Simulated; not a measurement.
# Bi2Ni2O10F2, r2SCAN: a self-consistent calculation at fixed positions

Program: an electronic-structure code (development build), plane waves with its own PAW datasets. The cell is disordered. It was generated, and needn't be a real material.

## Input

Lengths are in Å, energies in eV and positions fractional. Keys for the starting density, mixing and convergence are left out.

```yaml
crystal:
  lattice:
    - [5.821474, 0.326283, 0.632025]
    - [0.245742, 5.752929, -0.918984]
    - [0.1044, -0.455948, 6.024446]
  atoms:
    - { symbol: Bi, position: [0.265962, 0.816104, 0.545192] }
    - { symbol: Bi, position: [0.670348, 0.339681, 0.356576] }
    - { symbol: Ni, position: [0.283523, 0.393016, 0.750719] }
    - { symbol: Ni, position: [0.985873, 0.933141, 0.022882] }
    - { symbol: O, position: [0.90815, 0.550706, 0.687751] }
    - { symbol: O, position: [0.09433, 0.426767, 0.3762] }
    - { symbol: F, position: [0.315191, 0.750661, 0.113244] }
    - { symbol: F, position: [0.288803, 0.13353, 0.330118] }
    - { symbol: O, position: [0.515398, 0.83593, 0.873672] }
    - { symbol: O, position: [0.893035, 0.1037, 0.591993] }
    - { symbol: O, position: [0.930349, 0.546148, 0.088801] }
    - { symbol: O, position: [0.596301, 0.552965, 0.032623] }
    - { symbol: O, position: [0.859032, 0.804224, 0.372875] }
    - { symbol: O, position: [0.341179, 0.311188, 0.107499] }
    - { symbol: O, position: [0.598531, 0.892888, 0.190442] }
    - { symbol: O, position: [0.806531, 0.263932, 0.915861] }
kpoints:
  mp_grid: { grid: [3, 3, 3], shift: [0.5, 0.0, 0.5] }
magnetization:
  spin_polarized: false
scf:
  occupations: { method: gaussian, width: 0.0191 }
  lower_state_search: "off"
hamiltonian:
  pseudopotentials: { kind: paw }
  xc: r2scan
basis:
  ecutwfc: 500
```

## Result

- Free energy: -43768.9299 eV per cell, -2735.5581 eV per atom (its zero depends on the PAW datasets)
- Energy extrapolated to zero smearing: -43768.9278 eV per cell
- Valence electrons: 140
- k-points at the start of the run: 14
- Spin: not polarised

Electrons near each atom are the smooth valence density's integral over a sphere (radii in Å: Bi 1.40, Ni 1.38, O 0.95, F 0.96). The spheres may overlap, only waves up to 11 Å⁻¹ are summed, and the values aren't ionic charges.

| Atom | Electrons |
|---|---|
| Bi 1 | 12.41 |
| Bi 2 | 12.40 |
| Ni 3 | 16.84 |
| Ni 4 | 16.82 |
| O 5 | 5.29 |
| O 6 | 5.29 |
| F 7 | 6.64 |
| F 8 | 6.64 |
| O 9 | 5.26 |
| O 10 | 5.32 |
| O 11 | 5.27 |
| O 12 | 5.22 |
| O 13 | 5.28 |
| O 14 | 5.31 |
| O 15 | 5.28 |
| O 16 | 5.28 |

Long-wave Fourier components of the smooth valence density, as its integral over the cell times exp(-iG·r), in electrons:

| h k l | d, Å | Re | Im |
|---|---|---|---|
| 0 0 1 | 5.819 | 9.54 | -7.50 |
| 1 0 0 | 5.786 | 8.19 | -11.0 |
| 0 1 0 | 5.638 | -4.80 | 1.05 |
| 0 1 -1 | 4.654 | 1.18 | 18.4 |
| 1 0 1 | 4.432 | 13.7 | 9.89 |
| 1 1 0 | 4.283 | 9.93 | 6.83 |
| 1 0 -1 | 3.837 | -9.22 | 3.07 |
| 1 -1 0 | 3.830 | 7.55 | -0.84 |
| 1 -1 1 | 3.667 | -0.45 | 6.82 |
| 0 1 1 | 3.632 | 8.12 | -1.28 |
| 1 1 -1 | 3.587 | 10.9 | 3.34 |
| 1 1 1 | 3.327 | -0.32 | 1.99 |
| 0 0 2 | 2.909 | 6.02 | -4.11 |
| 2 0 0 | 2.893 | -10.6 | 18.7 |

This state isn't known to be the ground state.
